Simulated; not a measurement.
# YS2Rb, r2SCAN: a self-consistent calculation at fixed positions

Program: an electronic-structure code (development build), plane waves with its own PAW datasets. The cell is a known structure type with other elements put in, then strained and with its atoms displaced. It was generated, and needn't be a real material. It carries a charge of -1 e.

## Input

Lengths are in Å, energies in eV and positions fractional. Keys for the starting density, mixing and convergence are left out.

```yaml
crystal:
  lattice:
    - [4.248196, 0.007629, -0.005466]
    - [-2.11749, 3.675545, 0.008285]
    - [-2.13162, 1.234044, 7.460226]
  atoms:
    - { symbol: "Y", position: [0.498427, 0.490336, 0.508036], spin: 0.25 }
    - { symbol: S, position: [0.263154, 0.756272, 0.712697], spin: 0.25 }
    - { symbol: S, position: [0.757796, 0.233024, 0.293724], spin: 0.25 }
    - { symbol: Rb, position: [0.998259, 0.009927, 0.996264], spin: 0.25 }
kpoints:
  mp_grid: { grid: [5, 5, 3], shift: [0.5, 0.0, 0.0] }
magnetization:
  spin_polarized: true
scf:
  occupations: { method: fermi_dirac, width: 0.0673 }
hamiltonian:
  pseudopotentials: { kind: paw }
  xc: r2scan
basis:
  ecutwfc: 500
total_charge: -1.0
```

## Result

- Free energy: -8949.7533 eV per cell, -2237.4383 eV per atom (its zero depends on the PAW datasets)
- Energy extrapolated to zero smearing: -8949.7393 eV per cell
- Valence electrons: 33
- k-points at the start of the run: 38
- Spin: collinear, with every site's spin moment under 0.01 μB

Electrons near each atom are the smooth valence density's integral over a sphere (radii in Å: Y 1.40, S 1.32, Rb 1.40). The spheres may overlap, only waves up to 11 Å⁻¹ are summed, and the values aren't ionic charges.

| Atom | Electrons |
|---|---|
| Y 1 | 8.84 |
| S 2 | 5.42 |
| S 3 | 5.39 |
| Rb 4 | 7.54 |

Long-wave Fourier components of the smooth valence density, as the integral over the cell of the density times exp(-iG·r), in electrons:

| h k l | d, Å | Re | Im |
|---|---|---|---|
| 0 0 1 | 7.456 | -4.47 | 0.70 |
| 0 0 2 | 3.728 | 5.19 | -0.14 |
| 1 0 0 | 3.635 | -1.32 | 0.00 |
| 0 1 0 | 3.629 | -0.67 | -0.69 |
| 1 -1 -1 | 3.627 | 0.22 | 0.14 |
| 1 0 -1 | 3.501 | 4.51 | 0.62 |
| 0 1 1 | 3.498 | 4.37 | -0.22 |
| 1 -1 0 | 3.486 | 4.29 | 0.73 |
| 1 0 1 | 3.076 | 15.1 | -0.54 |
| 1 -1 -2 | 3.075 | 14.7 | 0.09 |
| 0 1 -1 | 3.069 | 14.9 | 0.52 |
| 0 1 2 | 2.846 | 1.00 | 0.12 |
| 1 0 -2 | 2.845 | 1.41 | -0.75 |
| 1 -1 1 | 2.834 | 0.41 | 0.68 |

This state isn't known to be the ground state.
